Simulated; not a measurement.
# Cl8Na6Mn, r2SCAN: a self-consistent calculation at fixed positions

Program: an electronic-structure code (development build), plane waves with its own PAW datasets. The cell is a slab in vacuum. It was generated, and needn't be a real material.

## Input

Lengths are in Å, energies in eV and positions fractional. Keys for the starting density, mixing and convergence are left out.

```yaml
crystal:
  lattice:
    - [7.965479, 0.0, 0.0]
    - [3.820869, -6.598218, 0.0]
    - [0.0, 0.0, 18.165483]
  atoms:
    - { symbol: Cl, position: [0.392309, 0.347107, 0.130143] }
    - { symbol: Cl, position: [0.051509, 0.065113, 0.323015] }
    - { symbol: Na, position: [0.559124, 0.040056, 0.012992] }
    - { symbol: Na, position: [0.563223, 0.532797, 0.03449] }
    - { symbol: Na, position: [0.225207, 0.732722, 0.20232] }
    - { symbol: Na, position: [0.203799, 0.209081, 0.222656] }
    - { symbol: Na, position: [0.704823, 0.157092, 0.222106] }
    - { symbol: Na, position: [0.074174, 0.541376, 0.04947] }
    - { symbol: Cl, position: [0.862131, 0.36827, 0.127522] }
    - { symbol: Cl, position: [0.560952, 0.531106, 0.309799] }
    - { symbol: Cl, position: [0.535905, 0.05971, 0.29794] }
    - { symbol: Cl, position: [0.891907, 0.890113, 0.116983] }
    - { symbol: Cl, position: [0.327809, 0.897195, 0.134722] }
    - { symbol: Cl, position: [0.052194, 0.580629, 0.321056] }
    - { symbol: Mn, position: [0.044535, 0.0174, 0.048783] }
kpoints:
  mp_grid: { grid: [3, 3, 1], shift: [0.0, 0.5, 0.0] }
magnetization:
  spin_polarized: false
scf:
  occupations: { method: methfessel_paxton, width: 0.0362 }
  lower_state_search: "off"
hamiltonian:
  pseudopotentials: { kind: paw }
  xc: r2scan
basis:
  ecutwfc: 500
```

## Result

- Free energy: -21514.6886 eV per cell, -1434.3126 eV per atom (its zero depends on the PAW datasets)
- Energy extrapolated to zero smearing: -21514.6876 eV per cell
- Valence electrons: 125
- k-points at the start of the run: 5
- Spin: not polarised

Electrons near each atom are the smooth valence density's integral over a sphere (radii in Å: Cl 1.28, Na 1.40, Mn 1.40). The spheres may overlap, only waves up to 11 Å⁻¹ are summed, and the values aren't ionic charges.

| Atom | Electrons |
|---|---|
| Cl 1 | 6.23 |
| Cl 2 | 6.06 |
| Na 3 | 8.11 |
| Na 4 | 8.17 |
| Na 5 | 8.47 |
| Na 6 | 8.29 |
| Na 7 | 8.43 |
| Na 8 | 8.23 |
| Cl 9 | 6.19 |
| Cl 10 | 5.99 |
| Cl 11 | 6.14 |
| Cl 12 | 6.29 |
| Cl 13 | 6.28 |
| Cl 14 | 5.99 |
| Mn 15 | 14.06 |

Long-wave Fourier components of the smooth valence density, as its integral over the cell times exp(-iG·r), in electrons:

| h k l | d, Å | Re | Im |
|---|---|---|---|
| 0 0 1 | 18.166 | 53.6 | -81.2 |
| 0 0 2 | 9.083 | -7.77 | -36.1 |
| 1 0 0 | 6.893 | 7.81 | -10.5 |
| 1 1 0 | 6.745 | 16.1 | 4.93 |
| 0 1 0 | 6.598 | 13.3 | -8.86 |
| 1 0 1 | 6.445 | -4.98 | -7.97 |
| 1 0 -1 | 6.445 | 14.9 | 1.74 |
| 1 1 1 | 6.323 | 13.2 | -8.81 |
| 1 1 -1 | 6.323 | 5.93 | 12.4 |
| 0 1 1 | 6.202 | -0.27 | -8.65 |
| 0 1 -1 | 6.202 | 16.5 | 6.29 |
| 0 0 3 | 6.055 | 16.9 | -12.4 |
| 1 0 2 | 5.491 | -2.57 | -0.08 |
| 1 0 -2 | 5.491 | 10.8 | 13.7 |

This state isn't known to be the ground state.
